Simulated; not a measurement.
# Hg2Ti2, PBEsol with spin-orbit coupling: a self-consistent calculation at fixed positions

Program: an electronic-structure code (development build), plane waves with its own PAW datasets. The cell matches entry 1522697 of the Crystallography Open Database, at 0.971 times its volume per atom.

## Input

Lengths are in Å, energies in eV and positions fractional. Keys for the starting density, mixing and convergence are left out.

```yaml
crystal:
  lattice:
    - [2.97955217, 0.0, 4.00145242]
    - [0.0, 2.97955217, 0.0]
    - [2.97955217, 0.0, -4.00145242]
  atoms:
    - { symbol: Hg, position: [0.0, 0.0, 0.0] }
    - { symbol: Hg, position: [0.5, 0.0, 0.5] }
    - { symbol: Ti, position: [0.0, 0.5, 0.5], spin: 1, spin_axis: [0.59723, 0.0, -0.80207] }
    - { symbol: Ti, position: [0.5, 0.5, 0.0], spin: 1, spin_axis: [0.59723, 0.0, -0.80207] }
kpoints:
  mp_grid: { grid: [4, 6, 4], shift: [0.0, 0.0, 0.0] }
magnetization:
  noncollinear: true
  spin_orbit: true
scf:
  occupations: { method: fermi_dirac }
hamiltonian:
  pseudopotentials: { kind: paw_fr }
  xc: pbesol
basis:
  ecutwfc: 420
```

## Result

- Free energy: -32364.5214 eV per cell, -8091.1303 eV per atom (its zero depends on the PAW datasets)
- Energy extrapolated to zero smearing: -32364.4399 eV per cell
- Valence electrons: 64
- k-points at the start of the run: 40
- Spin: spinor wavefunctions
- Total spin moment of the cell: about (0.1, 0.0, -0.2) μB

Electrons near each atom are the smooth valence density's integral over a sphere (radii in Å: Hg 1.40, Ti 1.40). The spheres may overlap, only waves up to 11 Å⁻¹ are summed, and the values aren't ionic charges. The spin moments are the program's own, under a smooth weight round each atom that overlaps its neighbours', so an atom can show some of a neighbour's spin and they needn't add up to the total.

| Atom | Electrons | Spin moment (x, y, z), μB |
|---|---|---|
| Hg 1 | 18.85 | 0.00, 0.00, 0.00 |
| Hg 2 | 18.85 | 0.00, 0.00, 0.00 |
| Ti 3 | 10.82 | 0.04, 0.00, -0.06 |
| Ti 4 | 10.82 | 0.04, 0.00, -0.06 |

Long-wave Fourier components of the smooth valence density, as its integral over the cell times exp(-iG·r), in electrons:

| h k l | d, Å | Re | Im |
|---|---|---|---|
| 1 0 -1 | 4.002 | 12.5 | 0.00 |
| 0 1 0 | 2.980 | 10.4 | 0.00 |
| 1 0 1 | 2.980 | 10.5 | 0.00 |
| 0 0 2 | 2.390 | 31.5 | 0.00 |
| 1 1 -1 | 2.390 | 31.5 | 0.00 |
| 1 -1 -1 | 2.390 | 31.5 | 0.00 |
| 2 0 0 | 2.390 | 31.5 | 0.00 |
| 1 1 1 | 2.107 | 26.8 | 0.00 |
| 1 -1 1 | 2.107 | 26.8 | 0.00 |
| 2 0 -2 | 2.001 | 25.1 | 0.00 |
| 0 1 2 | 1.864 | 4.81 | 0.00 |
| 0 1 -2 | 1.864 | 4.81 | 0.00 |
| 2 1 0 | 1.864 | 4.81 | 0.00 |
| 2 -1 0 | 1.864 | 4.81 | 0.00 |

This state isn't known to be the ground state.
